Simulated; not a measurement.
# Mg7Tl7, r2SCAN: a self-consistent calculation at fixed positions

Program: an electronic-structure code (development build), plane waves with its own PAW datasets. The cell is a slab in vacuum. It was generated, and needn't be a real material.

## Input

Lengths are in Å, energies in eV and positions fractional. Keys for the starting density, mixing and convergence are left out.

```yaml
crystal:
  lattice:
    - [3.694331, 0.0, 0.0]
    - [-0.015797, -3.714514, 0.0]
    - [0.0, 0.0, 41.37557618]
  atoms:
    - { symbol: Mg, position: [0.021876, 0.995707, 0.24789473] }
    - { symbol: Mg, position: [0.980659, 0.978466, 0.3378186] }
    - { symbol: Mg, position: [0.95858, 0.967719, 0.42995916] }
    - { symbol: Mg, position: [0.967169, 0.002878, 0.51751814] }
    - { symbol: Mg, position: [0.986411, 0.983566, 0.6083552] }
    - { symbol: Mg, position: [0.008122, 0.003125, 0.70169138] }
    - { symbol: Mg, position: [0.000465, 0.021215, 0.7945648] }
    - { symbol: Tl, position: [0.494786, 0.484146, 0.20543521] }
    - { symbol: Tl, position: [0.532618, 0.489486, 0.29474315] }
    - { symbol: Tl, position: [0.513073, 0.491669, 0.38865821] }
    - { symbol: Tl, position: [0.530467, 0.517017, 0.47330717] }
    - { symbol: Tl, position: [0.496784, 0.533911, 0.56689203] }
    - { symbol: Tl, position: [0.492322, 0.530938, 0.65646595] }
    - { symbol: Tl, position: [0.426391, 0.471646, 0.74713338] }
kpoints:
  mp_grid: { grid: [5, 5, 1], shift: [0.5, 0.0, 0.0] }
magnetization:
  spin_polarized: false
scf:
  occupations: { method: gaussian, width: 0.0502 }
  lower_state_search: "off"
hamiltonian:
  pseudopotentials: { kind: paw }
  xc: r2scan
efield:
  axis: 3
  dipole_correction: true
basis:
  ecutwfc: 500
```

## Result

- Free energy: -93693.8098 eV per cell, -6692.4150 eV per atom (its zero depends on the PAW datasets)
- Energy extrapolated to zero smearing: -93693.8062 eV per cell
- Valence electrons: 161
- k-points at the start of the run: 13
- Spin: not polarised

Electrons near each atom are the smooth valence density's integral over a sphere (radii in Å: Mg 1.40, Tl 1.40). The spheres may overlap, only waves up to 11 Å⁻¹ are summed, and the values aren't ionic charges.

| Atom | Electrons |
|---|---|
| Mg 1 | 8.76 |
| Mg 2 | 8.71 |
| Mg 3 | 8.79 |
| Mg 4 | 8.71 |
| Mg 5 | 8.74 |
| Mg 6 | 8.74 |
| Mg 7 | 8.66 |
| Tl 8 | 11.25 |
| Tl 9 | 11.33 |
| Tl 10 | 11.33 |
| Tl 11 | 11.36 |
| Tl 12 | 11.34 |
| Tl 13 | 11.32 |
| Tl 14 | 11.32 |

Long-wave Fourier components of the smooth valence density, as its integral over the cell times exp(-iG·r), in electrons:

| h k l | d, Å | Re | Im |
|---|---|---|---|
| 0 0 1 | 41.376 | -73.9 | -2.62 |
| 0 0 2 | 20.688 | -29.4 | -1.00 |
| 0 0 3 | 13.792 | 7.11 | 0.48 |
| 0 0 4 | 10.344 | 20.4 | 3.72 |
| 0 0 5 | 8.275 | 9.24 | -1.88 |
| 0 0 6 | 6.896 | -10.0 | 0.31 |
| 0 0 7 | 5.911 | -8.49 | -3.25 |
| 0 0 8 | 5.172 | -5.03 | 1.47 |
| 0 0 9 | 4.597 | 7.69 | 2.20 |
| 0 0 10 | 4.138 | 11.2 | 1.54 |
| 0 0 11 | 3.761 | -6.48 | -6.44 |
| 0 1 0 | 3.715 | -5.39 | 3.29 |
| 0 1 1 | 3.700 | 2.98 | 1.38 |
| 0 1 -1 | 3.700 | 2.32 | -13.0 |

This state isn't known to be the ground state.
